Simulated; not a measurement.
# Fe4O8H4, PBE +U: a self-consistent calculation at fixed positions

Program: an electronic-structure code (development build), plane waves with its own PAW datasets. The cell is a known structure type with other elements put in, at an estimated volume. It was generated, and needn't be a real material.

## Input

Lengths are in Å, energies in eV and positions fractional. Keys for the starting density, mixing and convergence are left out.

```yaml
crystal:
  lattice:
    - [9.16229173, 0.0, 0.0]
    - [0.0, 4.10415363, 0.0]
    - [0.0, 0.0, 2.75240101]
  atoms:
    - { symbol: Fe, position: [0.0, 0.27452, 0.0], spin: 4.0 }
    - { symbol: Fe, position: [0.5, 0.27452, 0.0], spin: 4.0 }
    - { symbol: Fe, position: [0.25, 0.72548, 0.5], spin: 4.0 }
    - { symbol: Fe, position: [0.75, 0.72548, 0.5], spin: 4.0 }
    - { symbol: O, position: [0.171, 0.4985, 0.0] }
    - { symbol: O, position: [0.671, 0.4985, 0.0] }
    - { symbol: O, position: [0.421, 0.5015, 0.5] }
    - { symbol: O, position: [0.921, 0.5015, 0.5] }
    - { symbol: O, position: [0.322795, 0.99916, 0.0] }
    - { symbol: O, position: [0.822795, 0.99916, 0.0] }
    - { symbol: O, position: [0.072795, 0.00084, 0.5] }
    - { symbol: O, position: [0.572795, 0.00084, 0.5] }
    - { symbol: H, position: [0.263937, 0.18762, 0.0] }
    - { symbol: H, position: [0.763937, 0.18762, 0.0] }
    - { symbol: H, position: [0.013937, 0.81238, 0.5] }
    - { symbol: H, position: [0.513937, 0.81238, 0.5] }
kpoints:
  mp_grid: { grid: [2, 5, 6], shift: [0.5, 0.5, 0.0] }
magnetization:
  spin_polarized: true
scf:
  occupations: { method: fermi_dirac, width: 0.0696 }
hamiltonian:
  pseudopotentials: { kind: paw }
  xc: pbe
  hubbard:
    projectors: all-electron-ortho-atomic
    sites:
      - { species: Fe, l: d, u_eff: 2.9 }
      - { species: O, l: p, u_eff: 2.47 }
basis:
  ecutwfc: 420
```

## Result

- Free energy: -22505.7781 eV per cell, -1406.6111 eV per atom (its zero depends on the PAW datasets)
- Energy extrapolated to zero smearing: -22505.7781 eV per cell
- Valence electrons: 116
- k-points at the start of the run: 30 (the crystal's symmetry wasn't imposed)
- Spin: collinear
- Total spin moment of the cell: about 0.0 μB

Electrons near each atom are the smooth valence density's integral over a sphere (radii in Å: Fe 1.40, O 0.95, H 0.66). The spheres may overlap, only waves up to 11 Å⁻¹ are summed, and the values aren't ionic charges. The spin moments are the program's own, from other spheres that don't overlap.

| Atom | Electrons | Spin moment, μB |
|---|---|---|
| Fe 1 | 17.53 | 0.88 |
| Fe 2 | 17.53 | 0.88 |
| Fe 3 | 17.53 | -0.88 |
| Fe 4 | 17.53 | -0.88 |
| O 5 | 5.92 | 0.00 |
| O 6 | 5.92 | 0.00 |
| O 7 | 5.92 | 0.00 |
| O 8 | 5.92 | 0.00 |
| O 9 | 6.05 | 0.00 |
| O 10 | 6.05 | 0.00 |
| O 11 | 6.05 | 0.00 |
| O 12 | 6.05 | 0.00 |
| H 13 | 1.17 | 0.00 |
| H 14 | 1.17 | 0.00 |
| H 15 | 1.17 | 0.00 |
| H 16 | 1.17 | 0.00 |

Long-wave Fourier components of the smooth valence density, as its integral over the cell times exp(-iG·r), in electrons:

| h k l | d, Å | Re | Im |
|---|---|---|---|
| 0 1 0 | 4.104 | -7.02 | 0.00 |
| 2 1 0 | 3.057 | 0.17 | -43.2 |
| 2 -1 0 | 3.057 | -0.17 | 43.2 |
| 2 0 1 | 2.359 | 19.7 | -0.45 |
| 2 0 -1 | 2.359 | 19.7 | -0.45 |
| 4 0 0 | 2.291 | 29.7 | -1.33 |
| 0 1 1 | 2.286 | 0.00 | -38.9 |
| 0 1 -1 | 2.286 | 0.00 | -38.9 |
| 0 2 0 | 2.052 | -8.44 | 0.00 |
| 2 1 1 | 2.045 | -6.66 | 20.6 |
| 2 1 -1 | 2.045 | -6.66 | 20.6 |
| 2 -1 1 | 2.045 | -6.66 | 20.6 |
| 2 -1 -1 | 2.045 | -6.66 | 20.6 |
| 4 1 0 | 2.000 | -2.91 | -23.3 |

This state isn't known to be the ground state.
